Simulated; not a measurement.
# ThGe, PBE: a self-consistent calculation at fixed positions

Program: an electronic-structure code (development build), plane waves with its own PAW datasets. The cell matches entry 1539175 of the Crystallography Open Database, at 1.039 times its volume per atom.

## Input

Lengths are in Å, energies in eV and positions fractional. Keys for the starting density, mixing and convergence are left out.

```yaml
crystal:
  lattice:
    - [0.0, 3.054966, 3.054966]
    - [3.054966, 0.0, 3.054966]
    - [3.054966, 3.054966, 0.0]
  atoms:
    - { symbol: Th, position: [0.0, 0.0, 0.0] }
    - { symbol: Ge, position: [0.5, 0.5, 0.5] }
kpoints:
  mp_grid: { grid: [5, 5, 5], shift: [0.0, 0.0, 0.0] }
magnetization:
  spin_polarized: false
scf:
  occupations: { method: fermi_dirac }
  lower_state_search: "off"
hamiltonian:
  pseudopotentials: { kind: paw }
  xc: pbe
basis:
  ecutwfc: 420
```

## Result

- Free energy: -17530.1762 eV per cell, -8765.0881 eV per atom (its zero depends on the PAW datasets)
- Energy extrapolated to zero smearing: -17530.1571 eV per cell
- Valence electrons: 26
- k-points at the start of the run: 10
- Spin: not polarised

Electrons near each atom are the smooth valence density's integral over a sphere (radii in Å: Th 1.40, Ge 1.40). The spheres may overlap, only waves up to 11 Å⁻¹ are summed, and the values aren't ionic charges.

| Atom | Electrons |
|---|---|
| Th 1 | 8.46 |
| Ge 2 | 13.05 |

Long-wave Fourier components of the smooth valence density, as its integral over the cell times exp(-iG·r), in electrons:

| h k l | d, Å | Re | Im |
|---|---|---|---|
| 0 0 1 | 3.528 | -5.59 | 0.00 |
| 0 1 0 | 3.528 | -5.59 | 0.00 |
| 1 0 0 | 3.528 | -5.59 | 0.00 |
| 1 1 1 | 3.528 | -5.59 | 0.00 |
| 0 1 1 | 3.055 | 13.7 | 0.00 |
| 1 0 1 | 3.055 | 13.7 | 0.00 |
| 1 1 0 | 3.055 | 13.7 | 0.00 |
| 1 2 1 | 2.160 | 9.20 | 0.00 |
| 2 1 1 | 2.160 | 9.20 | 0.00 |
| 0 1 -1 | 2.160 | 9.20 | 0.00 |
| 1 0 -1 | 2.160 | 9.20 | 0.00 |
| 1 1 2 | 2.160 | 9.20 | 0.00 |
| 1 -1 0 | 2.160 | 9.20 | 0.00 |
| 0 1 2 | 1.842 | -6.09 | 0.00 |

This state isn't known to be the ground state.
